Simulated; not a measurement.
# I4V2Hg, PBE: a self-consistent calculation at fixed positions

Program: an electronic-structure code (development build), plane waves with its own PAW datasets. The cell is a known structure type with other elements put in, at an estimated volume. It was generated, and needn't be a real material.

## Input

Lengths are in Å, energies in eV and positions fractional. Keys for the starting density, mixing and convergence are left out.

```yaml
crystal:
  lattice:
    - [0.0, 6.1485187, 0.0]
    - [6.1485187, 0.0, 0.0]
    - [3.07425935, 3.07425935, -6.17829232]
  atoms:
    - { symbol: I, position: [0.4, 0.4, 0.74] }
    - { symbol: I, position: [0.6, 0.14, 0.26] }
    - { symbol: I, position: [0.86, 0.86, 0.74] }
    - { symbol: I, position: [0.14, 0.6, 0.26] }
    - { symbol: V, position: [0.75, 0.25, 0.5], spin: 2, spin_axis: [0.13297, -0.83108, -0.54003] }
    - { symbol: V, position: [0.25, 0.75, 0.5], spin: 2, spin_axis: [0.77151, -0.32678, 0.54588] }
    - { symbol: Hg, position: [0.0, 0.0, 0.0] }
kpoints:
  mp_grid: { grid: [3, 3, 3], shift: [0.0, 0.0, 0.5] }
magnetization:
  noncollinear: true
  spin_orbit: false
scf:
  occupations: { method: fermi_dirac }
hamiltonian:
  pseudopotentials: { kind: paw }
  xc: pbe
basis:
  ecutwfc: 420
```

## Result

- Free energy: -49689.0050 eV per cell, -7098.4293 eV per atom (its zero depends on the PAW datasets)
- Energy extrapolated to zero smearing: -49688.9061 eV per cell
- Valence electrons: 114
- k-points at the start of the run: 6
- Spin: spinor wavefunctions
- Total spin moment of the cell: about (3.9, -5.0, 0.0) μB

Electrons near each atom are the smooth valence density's integral over a sphere (radii in Å: I 1.40, V 1.40, Hg 1.40). The spheres may overlap, only waves up to 11 Å⁻¹ are summed, and the values aren't ionic charges. The spin moments are the program's own, under a smooth weight round each atom that overlaps its neighbours', so an atom can show some of a neighbour's spin and they needn't add up to the total.

| Atom | Electrons | Spin moment (x, y, z), μB |
|---|---|---|
| I 1 | 15.18 | 0.00, 0.01, 0.00 |
| I 2 | 15.18 | 0.00, 0.01, 0.00 |
| I 3 | 15.18 | 0.00, 0.01, 0.00 |
| I 4 | 15.18 | 0.00, 0.01, 0.00 |
| V 5 | 12.07 | 1.51, -1.93, 0.01 |
| V 6 | 12.07 | 1.50, -1.93, 0.01 |
| Hg 7 | 18.69 | -0.02, 0.03, 0.00 |

Long-wave Fourier components of the smooth valence density, as its integral over the cell times exp(-iG·r), in electrons:

| h k l | d, Å | Re | Im |
|---|---|---|---|
| 0 0 1 | 6.178 | -8.98 | 0.00 |
| 0 1 0 | 5.505 | 12.2 | 0.00 |
| 0 1 1 | 5.505 | 12.2 | 0.00 |
| 1 0 0 | 5.505 | 12.2 | 0.00 |
| 1 0 1 | 5.505 | 12.2 | 0.00 |
| 1 1 1 | 4.348 | -3.84 | 0.00 |
| 1 -1 0 | 4.348 | -3.84 | 0.00 |
| 1 1 0 | 3.556 | 32.8 | 45.3 |
| 1 1 2 | 3.556 | 32.8 | -45.3 |
| 1 -1 1 | 3.556 | 32.8 | 45.3 |
| 1 -1 -1 | 3.556 | 32.8 | -45.3 |
| 0 1 2 | 3.422 | 18.1 | 0.00 |
| 0 1 -1 | 3.422 | 18.1 | 0.00 |
| 1 0 2 | 3.422 | 18.1 | 0.00 |

This state isn't known to be the ground state.
